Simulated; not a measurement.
# PbBr2Cl3, r2SCAN: a self-consistent calculation at fixed positions

Program: an electronic-structure code (development build), plane waves with its own PAW datasets. The system is an isolated atom, molecule or cluster in a periodic box.

## Input

Lengths are in Å, energies in eV and positions fractional. Keys for the starting density, mixing and convergence are left out.

```yaml
crystal:
  lattice:
    - [12.039522, 0.0, 0.0]
    - [0.0, 11.727841, 0.0]
    - [0.0, 0.0, 12.375167]
  atoms:
    - { symbol: Pb, position: [0.501191067, 0.519342891, 0.483118432] }
    - { symbol: Br, position: [0.623085053, 0.360963904, 0.454033429] }
    - { symbol: Br, position: [0.422027323, 0.552364555, 0.657917572] }
    - { symbol: Cl, position: [0.460149702, 0.639036096, 0.342082428] }
    - { symbol: Cl, position: [0.351619209, 0.407541686, 0.437424423] }
    - { symbol: Cl, position: [0.648380791, 0.631981719, 0.526246637] }
kpoints:
  mp_grid: { grid: [1, 1, 1], shift: [0.0, 0.0, 0.0] }
magnetization:
  spin_polarized: false
scf:
  occupations: { method: fermi_dirac }
  lower_state_search: "off"
hamiltonian:
  pseudopotentials: { kind: paw }
  xc: r2scan
basis:
  ecutwfc: 500
```

## Result

- Free energy: -20757.6935 eV per cell, -3459.6156 eV per atom (its zero depends on the PAW datasets)
- Energy extrapolated to zero smearing: -20757.5655 eV per cell
- Valence electrons: 49
- k-points at the start of the run: 1
- Spin: not polarised

Electrons near each atom are the smooth valence density's integral over a sphere (radii in Å: Pb 1.40, Br 1.40, Cl 1.28). The spheres may overlap, only waves up to 11 Å⁻¹ are summed, and the values aren't ionic charges.

| Atom | Electrons |
|---|---|
| Pb 1 | 12.52 |
| Br 2 | 6.11 |
| Br 3 | 6.11 |
| Cl 4 | 6.24 |
| Cl 5 | 6.23 |
| Cl 6 | 6.25 |

Long-wave Fourier components of the smooth valence density, as its integral over the cell times exp(-iG·r), in electrons:

| h k l | d, Å | Re | Im |
|---|---|---|---|
| 0 0 1 | 12.375 | -39.7 | -4.89 |
| 1 0 0 | 12.040 | -38.3 | -0.07 |
| 0 1 0 | 11.728 | -38.0 | 5.11 |
| 1 0 1 | 8.629 | 30.1 | 1.97 |
| 1 0 -1 | 8.629 | 31.1 | -6.18 |
| 0 1 1 | 8.512 | 30.1 | 0.18 |
| 0 1 -1 | 8.512 | 31.9 | -4.51 |
| 1 1 0 | 8.401 | 29.1 | -3.64 |
| 1 -1 0 | 8.401 | 31.4 | 7.10 |
| 1 1 1 | 6.951 | -23.0 | 0.13 |
| 1 1 -1 | 6.951 | -22.1 | 5.29 |
| 1 -1 1 | 6.951 | -26.0 | -3.66 |
| 1 -1 -1 | 6.951 | -26.9 | -1.24 |
| 0 0 2 | 6.188 | 21.2 | 8.06 |

This state isn't known to be the ground state.
